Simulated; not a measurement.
# Ru2As2, PBE +U: a self-consistent calculation at fixed positions

Program: an electronic-structure code (development build), plane waves with its own PAW datasets. The cell is a known structure type with other elements put in, at an estimated volume. It was generated, and needn't be a real material.

## Input

Lengths are in Å, energies in eV and positions fractional. Keys for the starting density, mixing and convergence are left out.

```yaml
crystal:
  lattice:
    - [5.40363655, 2.70181827, 2.70181827]
    - [2.70181827, 5.40363655, 2.70181827]
    - [2.70181827, 2.70181827, 5.40363655]
  atoms:
    - { symbol: Ru, position: [0.0, 0.0, 0.0], spin: 5.0 }
    - { symbol: Ru, position: [0.5, 0.5, 0.5], spin: 5.0 }
    - { symbol: As, position: [0.25, 0.25, 0.25] }
    - { symbol: As, position: [0.75, 0.75, 0.75] }
kpoints:
  mp_grid: { grid: [6, 6, 6], shift: [0.0, 0.0, 0.0] }
magnetization:
  spin_polarized: true
scf:
  occupations: { method: fermi_dirac, width: 0.0115 }
hamiltonian:
  pseudopotentials: { kind: paw }
  xc: pbe
  hubbard:
    projectors: all-electron-ortho-atomic
    sites: [{ species: Ru, l: d, u_eff: 2.29 }]
basis:
  ecutwfc: 420
```

## Result

- Free energy: -21463.5910 eV per cell, -5365.8978 eV per atom (its zero depends on the PAW datasets)
- Energy extrapolated to zero smearing: -21463.5906 eV per cell
- Valence electrons: 62
- k-points at the start of the run: 112 (the crystal's symmetry wasn't imposed)
- Spin: collinear
- Total spin moment of the cell: about 2.2 μB

Electrons near each atom are the smooth valence density's integral over a sphere (radii in Å: Ru 1.40, As 1.40). The spheres may overlap, only waves up to 11 Å⁻¹ are summed, and the values aren't ionic charges. The spin moments are the program's own, from other spheres that don't overlap.

| Atom | Electrons | Spin moment, μB |
|---|---|---|
| Ru 1 | 14.89 | 1.09 |
| Ru 2 | 14.89 | 1.09 |
| As 3 | 13.99 | -0.07 |
| As 4 | 13.99 | -0.07 |

Long-wave Fourier components of the smooth valence density, as its integral over the cell times exp(-iG·r), in electrons:

| h k l | d, Å | Re | Im |
|---|---|---|---|
| 0 1 1 | 3.120 | -0.55 | 0.00 |
| 1 0 1 | 3.120 | -0.44 | 0.00 |
| 1 1 0 | 3.120 | -0.55 | 0.00 |
| 2 2 2 | 3.120 | -0.55 | 0.00 |
| 1 1 2 | 2.702 | 35.9 | 0.00 |
| 1 2 1 | 2.702 | 35.9 | 0.00 |
| 2 1 1 | 2.702 | 35.9 | 0.00 |
| 0 1 -1 | 1.911 | 24.5 | 0.00 |
| 1 0 -1 | 1.911 | 24.2 | 0.00 |
| 1 -1 0 | 1.911 | 24.5 | 0.00 |
| 2 3 3 | 1.911 | 24.2 | 0.00 |
| 3 2 3 | 1.911 | 24.5 | 0.00 |
| 3 3 2 | 1.911 | 24.2 | 0.00 |
| 0 0 2 | 1.629 | -3.55 | 0.00 |

This state isn't known to be the ground state.
